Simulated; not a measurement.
# EuP2Os2, r2SCAN: a self-consistent calculation at fixed positions

Program: an electronic-structure code (development build), plane waves with its own PAW datasets. The cell is a known structure type with other elements put in, then strained and with its atoms displaced. It was generated, and needn't be a real material.

## Input

Lengths are in Å, energies in eV and positions fractional. Keys for the starting density, mixing and convergence are left out.

```yaml
crystal:
  lattice:
    - [2.125065, 3.598897, 0.008395]
    - [-2.088995, 3.578072, 0.003136]
    - [0.008927, 0.011303, 7.05182]
  atoms:
    - { symbol: Eu, position: [0.877604, 0.014992, 0.044082] }
    - { symbol: P, position: [0.310166, 0.370001, 0.27456] }
    - { symbol: P, position: [0.660232, 0.658734, 0.744201] }
    - { symbol: Os, position: [0.286013, 0.31103, 0.634356] }
    - { symbol: Os, position: [0.682395, 0.669454, 0.406755] }
kpoints:
  mp_grid: { grid: [5, 5, 3], shift: [0.5, 0.0, 0.5] }
magnetization:
  spin_polarized: false
scf:
  occupations: { method: fermi_dirac }
  lower_state_search: standard
hamiltonian:
  pseudopotentials: { kind: paw }
  xc: r2scan
basis:
  ecutwfc: 500
```

## Result

- Free energy: -33087.5064 eV per cell, -6617.5013 eV per atom (its zero depends on the PAW datasets)
- Energy extrapolated to zero smearing: -33087.4075 eV per cell
- Valence electrons: 59
- k-points at the start of the run: 38
- Spin: not polarised

Electrons near each atom are the smooth valence density's integral over a sphere (radii in Å: Eu 1.40, P 1.39, Os 1.40). The spheres may overlap, only waves up to 11 Å⁻¹ are summed, and the values aren't ionic charges.

| Atom | Electrons |
|---|---|
| Eu 1 | 14.72 |
| P 2 | 4.74 |
| P 3 | 4.80 |
| Os 4 | 14.72 |
| Os 5 | 14.77 |

Long-wave Fourier components of the smooth valence density, as its integral over the cell times exp(-iG·r), in electrons:

| h k l | d, Å | Re | Im |
|---|---|---|---|
| 0 0 1 | 7.052 | -7.90 | -1.27 |
| 1 0 0 | 3.650 | -1.06 | 6.93 |
| 0 1 0 | 3.618 | -1.14 | -1.39 |
| 1 1 0 | 3.588 | -8.54 | 4.53 |
| 0 0 2 | 3.526 | 7.41 | -5.97 |
| 1 0 1 | 3.246 | 22.4 | 4.24 |
| 1 0 -1 | 3.236 | 1.45 | 7.70 |
| 0 1 -1 | 3.220 | 8.24 | 0.73 |
| 0 1 1 | 3.218 | 24.3 | -4.49 |
| 1 1 1 | 3.202 | 14.7 | 3.83 |
| 1 1 -1 | 3.194 | 20.8 | 13.6 |
| 1 0 2 | 2.541 | -5.17 | 4.04 |
| 1 0 -2 | 2.531 | 15.0 | 12.5 |
| 0 1 -2 | 2.526 | 19.9 | 7.46 |

This state isn't known to be the ground state.
